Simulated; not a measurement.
# O6Ti2Co2, r2SCAN: a self-consistent calculation at fixed positions

Program: an electronic-structure code (development build), plane waves with its own PAW datasets. The cell matches entry 1535275 of the Crystallography Open Database, at 1.046 times its volume per atom.

## Input

Lengths are in Å, energies in eV and positions fractional. Keys for the starting density, mixing and convergence are left out.

```yaml
crystal:
  lattice:
    - [2.361318, -4.552524, 0.0]
    - [0.0, 2.888646, -4.237569]
    - [3.207885, 4.552524, 0.0]
  atoms:
    - { symbol: O, position: [0.49, 0.72, 0.64] }
    - { symbol: O, position: [0.28, 0.13, 0.64] }
    - { symbol: O, position: [0.87, 0.51, 0.64] }
    - { symbol: O, position: [0.51, 0.28, 0.36] }
    - { symbol: O, position: [0.72, 0.87, 0.36] }
    - { symbol: O, position: [0.13, 0.49, 0.36] }
    - { symbol: Ti, position: [0.151, 0.849, 0.453] }
    - { symbol: Ti, position: [0.849, 0.151, 0.547] }
    - { symbol: Co, position: [0.35, 0.65, 0.05] }
    - { symbol: Co, position: [0.65, 0.35, 0.95] }
kpoints:
  mp_grid: { grid: [4, 4, 4], shift: [0.0, 0.0, 0.5] }
magnetization:
  spin_polarized: false
scf:
  occupations: { method: fermi_dirac, width: 0.0259 }
  lower_state_search: "off"
hamiltonian:
  pseudopotentials: { kind: paw }
  xc: r2scan
basis:
  ecutwfc: 500
```

## Result

- Free energy: -18677.6606 eV per cell, -1867.7661 eV per atom (its zero depends on the PAW datasets)
- Energy extrapolated to zero smearing: -18677.6452 eV per cell
- Valence electrons: 94
- k-points at the start of the run: 12
- Spin: not polarised

Electrons near each atom are the smooth valence density's integral over a sphere (radii in Å: O 0.95, Ti 1.40, Co 1.39). The spheres may overlap, only waves up to 11 Å⁻¹ are summed, and the values aren't ionic charges.

| Atom | Electrons |
|---|---|
| O 1 | 5.73 |
| O 2 | 5.73 |
| O 3 | 5.73 |
| O 4 | 5.73 |
| O 5 | 5.73 |
| O 6 | 5.73 |
| Ti 7 | 12.26 |
| Ti 8 | 12.26 |
| Co 9 | 16.19 |
| Co 10 | 16.19 |

Long-wave Fourier components of the smooth valence density, as its integral over the cell times exp(-iG·r), in electrons:

| h k l | d, Å | Re | Im |
|---|---|---|---|
| 0 0 1 | 4.717 | -10.5 | 0.00 |
| 0 1 0 | 4.238 | -11.8 | 0.00 |
| 1 -1 -1 | 4.238 | -11.8 | 0.00 |
| 1 0 0 | 4.238 | -11.8 | 0.00 |
| 0 1 1 | 3.762 | -13.3 | 0.00 |
| 1 0 -1 | 3.762 | -13.3 | 0.00 |
| 1 -1 0 | 3.762 | -13.3 | 0.00 |
| 0 1 -1 | 2.767 | -25.4 | 0.00 |
| 1 -1 -2 | 2.767 | -25.4 | 0.00 |
| 1 0 1 | 2.767 | -25.4 | 0.00 |
| 1 1 0 | 2.564 | 24.9 | 0.00 |
| 1 -2 -1 | 2.564 | 24.9 | 0.00 |
| 2 -1 -1 | 2.564 | 24.9 | 0.00 |
| 1 0 -2 | 2.387 | 3.52 | 0.00 |

This state isn't known to be the ground state.
